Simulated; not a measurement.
# Sr2Ta2Ge2O10, r2SCAN: a self-consistent calculation at fixed positions

Program: an electronic-structure code (development build), plane waves with its own PAW datasets. The cell is a known structure type with other elements put in, then strained and with its atoms displaced. It was generated, and needn't be a real material.

## Input

Lengths are in Å, energies in eV and positions fractional. Keys for the starting density, mixing and convergence are left out.

```yaml
crystal:
  lattice:
    - [4.119278, 4.406024, 0.003535]
    - [4.100503, -4.388502, -0.002717]
    - [4.006359, 0.003524, -7.082833]
  atoms:
    - { symbol: Sr, position: [0.295726, 0.680751, 0.255782] }
    - { symbol: Sr, position: [0.706842, 0.308394, 0.741876] }
    - { symbol: Ta, position: [0.986518, 0.00097, 0.005366] }
    - { symbol: Ta, position: [0.989958, 0.022363, 0.494012] }
    - { symbol: Ge, position: [0.375761, 0.63127, 0.75016] }
    - { symbol: Ge, position: [0.633649, 0.349778, 0.25982] }
    - { symbol: O, position: [0.061888, 0.952867, 0.242879] }
    - { symbol: O, position: [0.942952, 0.083192, 0.744388] }
    - { symbol: O, position: [0.71099, 0.70952, 0.132385] }
    - { symbol: O, position: [0.293234, 0.312479, 0.347473] }
    - { symbol: O, position: [0.278053, 0.286725, 0.852503] }
    - { symbol: O, position: [0.69356, 0.667022, 0.666273] }
    - { symbol: O, position: [0.235698, 0.768478, 0.927577] }
    - { symbol: O, position: [0.250514, 0.760398, 0.55091] }
    - { symbol: O, position: [0.779385, 0.259234, 0.046456] }
    - { symbol: O, position: [0.779387, 0.220292, 0.445023] }
kpoints:
  mp_grid: { grid: [3, 3, 3], shift: [0.0, 0.0, 0.0] }
magnetization:
  spin_polarized: false
scf:
  occupations: { method: fermi_dirac }
  lower_state_search: "off"
hamiltonian:
  pseudopotentials: { kind: paw }
  xc: r2scan
basis:
  ecutwfc: 500
```

## Result

- Free energy: -41299.4580 eV per cell, -2581.2161 eV per atom (its zero depends on the PAW datasets)
- Energy extrapolated to zero smearing: -41299.4259 eV per cell
- Valence electrons: 134
- k-points at the start of the run: 14
- Spin: not polarised

Electrons near each atom are the smooth valence density's integral over a sphere (radii in Å: Sr 1.40, Ta 1.40, Ge 1.40, O 0.95). The spheres may overlap, only waves up to 11 Å⁻¹ are summed, and the values aren't ionic charges.

| Atom | Electrons |
|---|---|
| Sr 1 | 8.37 |
| Sr 2 | 8.56 |
| Ta 3 | 11.17 |
| Ta 4 | 11.24 |
| Ge 5 | 13.77 |
| Ge 6 | 13.41 |
| O 7 | 5.76 |
| O 8 | 5.79 |
| O 9 | 5.72 |
| O 10 | 5.78 |
| O 11 | 5.73 |
| O 12 | 5.81 |
| O 13 | 5.66 |
| O 14 | 5.62 |
| O 15 | 5.68 |
| O 16 | 5.80 |

Long-wave Fourier components of the smooth valence density, as its integral over the cell times exp(-iG·r), in electrons:

| h k l | d, Å | Re | Im |
|---|---|---|---|
| 0 0 1 | 7.083 | -0.43 | 0.58 |
| 1 0 0 | 5.562 | 6.49 | 1.45 |
| 0 1 0 | 5.538 | 3.18 | -4.11 |
| 1 0 1 | 5.515 | 7.61 | -0.91 |
| 0 1 1 | 5.500 | -7.37 | 0.32 |
| 1 -1 0 | 4.397 | 12.4 | 5.15 |
| 1 1 1 | 4.109 | 2.46 | 0.14 |
| 1 -1 -1 | 3.738 | 19.8 | -2.10 |
| 1 0 -1 | 3.736 | -5.30 | 2.03 |
| 1 -1 1 | 3.733 | -16.4 | -2.00 |
| 0 1 -1 | 3.727 | 8.96 | 4.27 |
| 1 0 2 | 3.694 | 45.8 | 1.35 |
| 0 1 2 | 3.691 | 44.6 | 0.41 |
| 1 1 0 | 3.577 | 60.4 | -3.21 |

This state isn't known to be the ground state.
